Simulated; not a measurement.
# Zr2Co2S4, a composed functional: a self-consistent calculation at fixed positions

Program: an electronic-structure code (development build), plane waves with its own PAW datasets. The cell is a known structure type with other elements put in, at an estimated volume. It was generated, and needn't be a real material.

## Input

Lengths are in Å, energies in eV and positions fractional. Keys for the starting density, mixing and convergence are left out.

```yaml
crystal:
  lattice:
    - [4.24890107, 0.0, 0.0]
    - [0.0, 8.30906463, 0.0]
    - [0.03220641, 0.0, 4.25216435]
  atoms:
    - { symbol: Zr, position: [0.75, 0.1976, 0.25] }
    - { symbol: Zr, position: [0.25, 0.8024, 0.75] }
    - { symbol: Co, position: [0.75, 0.5938, 0.25] }
    - { symbol: Co, position: [0.25, 0.4062, 0.75] }
    - { symbol: S, position: [0.75, 0.849, 0.25] }
    - { symbol: S, position: [0.25, 0.151, 0.75] }
    - { symbol: S, position: [0.25, 0.5, 0.25] }
    - { symbol: S, position: [0.75, 0.5, 0.75] }
kpoints:
  mp_grid: { grid: [4, 2, 4], shift: [0.5, 0.5, 0.0] }
magnetization:
  spin_polarized: false
scf:
  occupations: { method: fermi_dirac }
  lower_state_search: "off"
hamiltonian:
  pseudopotentials: { kind: paw }
  xc: { exchange: rpbe, correlation: pbe }
basis:
  ecutwfc: 420
```

## Result

- Free energy: -22268.4046 eV per cell, -2783.5506 eV per atom (its zero depends on the PAW datasets)
- Energy extrapolated to zero smearing: -22268.2613 eV per cell
- Valence electrons: 82
- k-points at the start of the run: 8
- Spin: not polarised

Electrons near each atom are the smooth valence density's integral over a sphere (radii in Å: Zr 1.40, Co 1.39, S 1.32). The spheres may overlap, only waves up to 11 Å⁻¹ are summed, and the values aren't ionic charges.

| Atom | Electrons |
|---|---|
| Zr 1 | 9.63 |
| Zr 2 | 9.63 |
| Co 3 | 17.28 |
| Co 4 | 17.28 |
| S 5 | 5.42 |
| S 6 | 5.42 |
| S 7 | 5.58 |
| S 8 | 5.58 |

Long-wave Fourier components of the smooth valence density, as its integral over the cell times exp(-iG·r), in electrons:

| h k l | d, Å | Re | Im |
|---|---|---|---|
| 0 1 0 | 8.309 | -24.6 | 0.00 |
| 0 2 0 | 4.154 | 3.93 | 0.00 |
| 0 1 1 | 3.785 | 7.57 | 0.00 |
| 0 1 -1 | 3.785 | -7.57 | 0.00 |
| 1 1 0 | 3.783 | -7.53 | 0.00 |
| 1 -1 0 | 3.783 | 7.53 | 0.00 |
| 1 0 1 | 3.017 | 37.0 | 0.00 |
| 1 0 -1 | 2.994 | -36.8 | 0.00 |
| 0 2 1 | 2.972 | -25.3 | 0.00 |
| 0 2 -1 | 2.972 | 25.3 | 0.00 |
| 1 2 0 | 2.970 | 25.4 | 0.00 |
| 1 -2 0 | 2.970 | -25.4 | 0.00 |
| 1 1 1 | 2.836 | -9.41 | 0.00 |
| 1 -1 1 | 2.836 | -9.41 | 0.00 |

This state isn't known to be the ground state.
